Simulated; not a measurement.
# Ta2Se4Pb2, PBE: a self-consistent calculation at fixed positions

Program: an electronic-structure code (development build), plane waves with its own PAW datasets. The cell is strained, with displaced atoms. It was generated, and needn't be a real material.

## Input

Lengths are in Å, energies in eV and positions fractional. Keys for the starting density, mixing and convergence are left out.

```yaml
crystal:
  lattice:
    - [5.104358, 3.035481, 0.160158]
    - [-1.738476, 3.099608, 0.006883]
    - [0.208301, 0.141866, 9.637278]
  atoms:
    - { symbol: Ta, position: [0.198865, 0.50324, 0.511475] }
    - { symbol: Ta, position: [0.678637, 0.047059, 0.479987] }
    - { symbol: Se, position: [0.03032, 0.976209, 0.308098] }
    - { symbol: Se, position: [0.480894, 0.511134, 0.267195] }
    - { symbol: Se, position: [0.992156, 0.979019, 0.685761] }
    - { symbol: Se, position: [0.51169, 0.442849, 0.700268] }
    - { symbol: Pb, position: [0.985469, 0.982509, 0.011914] }
    - { symbol: Pb, position: [0.563141, 0.517011, 0.026055] }
kpoints:
  mp_grid: { grid: [3, 5, 2], shift: [0.0, 0.0, 0.0] }
magnetization:
  spin_polarized: false
scf:
  occupations: { method: fermi_dirac }
  lower_state_search: "off"
hamiltonian:
  pseudopotentials: { kind: paw }
  xc: pbe
basis:
  ecutwfc: 420
```

## Result

- Free energy: -65554.9302 eV per cell, -8194.3663 eV per atom (its zero depends on the PAW datasets)
- Energy extrapolated to zero smearing: -65554.8668 eV per cell
- Valence electrons: 118
- k-points at the start of the run: 16
- Spin: not polarised

Electrons near each atom are the smooth valence density's integral over a sphere (radii in Å: Ta 1.40, Se 1.40, Pb 1.40). The spheres may overlap, only waves up to 11 Å⁻¹ are summed, and the values aren't ionic charges.

| Atom | Electrons |
|---|---|
| Ta 1 | 10.91 |
| Ta 2 | 10.86 |
| Se 3 | 15.07 |
| Se 4 | 15.19 |
| Se 5 | 15.04 |
| Se 6 | 14.97 |
| Pb 7 | 11.97 |
| Pb 8 | 12.18 |

Long-wave Fourier components of the smooth valence density, as the integral over the cell of the density times exp(-iG·r), in electrons:

| h k l | d, Å | Re | Im |
|---|---|---|---|
| 0 0 1 | 9.627 | -16.0 | -4.58 |
| 1 0 0 | 5.931 | -0.59 | 2.33 |
| 1 0 1 | 5.173 | -5.58 | 8.35 |
| 1 0 -1 | 4.934 | 0.55 | 4.03 |
| 0 0 2 | 4.814 | -4.37 | -9.78 |
| 1 0 2 | 3.838 | 5.71 | 9.58 |
| 1 0 -2 | 3.644 | 3.30 | 1.67 |
| 0 1 0 | 3.553 | 0.22 | -0.25 |
| 0 1 1 | 3.336 | 1.17 | 4.04 |
| 0 1 -1 | 3.330 | -8.44 | 3.36 |
| 0 0 3 | 3.209 | 35.2 | -1.22 |
| 1 1 0 | 3.082 | 54.8 | 16.0 |
| 1 -1 0 | 3.014 | 49.8 | 1.48 |
| 2 0 0 | 2.965 | 45.1 | -14.6 |

This state isn't known to be the ground state.
